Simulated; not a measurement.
# Ag2O4Fe2, PBE: a self-consistent calculation at fixed positions

Program: an electronic-structure code (development build), plane waves with its own PAW datasets. The cell is strained, with displaced atoms. It was generated, and needn't be a real material.

## Input

Lengths are in Å, energies in eV and positions fractional. Keys for the starting density, mixing and convergence are left out.

```yaml
crystal:
  lattice:
    - [4.467807, 2.585634, -0.009747]
    - [-1.468731, 2.550061, 0.013893]
    - [-1.503101, 0.862884, 6.002964]
  atoms:
    - { symbol: Ag, position: [0.99946, 0.987679, 6.6e-05] }
    - { symbol: Ag, position: [0.506494, 0.495974, 0.001182] }
    - { symbol: O, position: [0.056361, 0.846791, 0.330124] }
    - { symbol: O, position: [0.558779, 0.33645, 0.329407] }
    - { symbol: O, position: [0.441374, 0.670054, 0.6669] }
    - { symbol: O, position: [0.945861, 0.170715, 0.664864] }
    - { symbol: Fe, position: [0.25158, 0.251719, 0.49952] }
    - { symbol: Fe, position: [0.744684, 0.765744, 0.495029] }
kpoints:
  mp_grid: { grid: [4, 6, 3], shift: [0.0, 0.0, 0.0] }
magnetization:
  spin_polarized: false
scf:
  occupations: { method: fermi_dirac }
  lower_state_search: "off"
hamiltonian:
  pseudopotentials: { kind: paw }
  xc: pbe
basis:
  ecutwfc: 420
```

## Result

- Free energy: -26407.7014 eV per cell, -3300.9627 eV per atom (its zero depends on the PAW datasets)
- Energy extrapolated to zero smearing: -26407.5206 eV per cell
- Valence electrons: 94
- k-points at the start of the run: 38
- Spin: not polarised

Electrons near each atom are the smooth valence density's integral over a sphere (radii in Å: Ag 1.40, O 0.95, Fe 1.40). The spheres may overlap, only waves up to 11 Å⁻¹ are summed, and the values aren't ionic charges.

| Atom | Electrons |
|---|---|
| Ag 1 | 18.31 |
| Ag 2 | 18.33 |
| O 3 | 5.69 |
| O 4 | 5.71 |
| O 5 | 5.69 |
| O 6 | 5.67 |
| Fe 7 | 16.39 |
| Fe 8 | 16.39 |

Long-wave Fourier components of the smooth valence density, as its integral over the cell times exp(-iG·r), in electrons:

| h k l | d, Å | Re | Im |
|---|---|---|---|
| 0 0 1 | 5.994 | -6.02 | -0.77 |
| 1 0 0 | 5.107 | -0.49 | 0.65 |
| 1 0 -1 | 4.201 | -0.10 | 0.59 |
| 1 0 1 | 3.635 | 0.98 | 0.77 |
| 0 0 2 | 2.997 | 38.8 | 0.33 |
| 0 1 1 | 2.864 | -0.99 | 0.62 |
| 0 1 0 | 2.852 | 1.16 | 0.42 |
| 1 0 -2 | 2.767 | 0.35 | 0.45 |
| 2 0 0 | 2.554 | 13.2 | -1.40 |
| 1 -1 -1 | 2.532 | 13.3 | -2.21 |
| 1 1 0 | 2.531 | 13.5 | 1.09 |
| 2 0 -1 | 2.483 | 44.6 | -0.65 |
| 1 1 1 | 2.465 | 43.7 | 0.02 |
| 1 -1 0 | 2.450 | 43.7 | -0.06 |

This state isn't known to be the ground state.
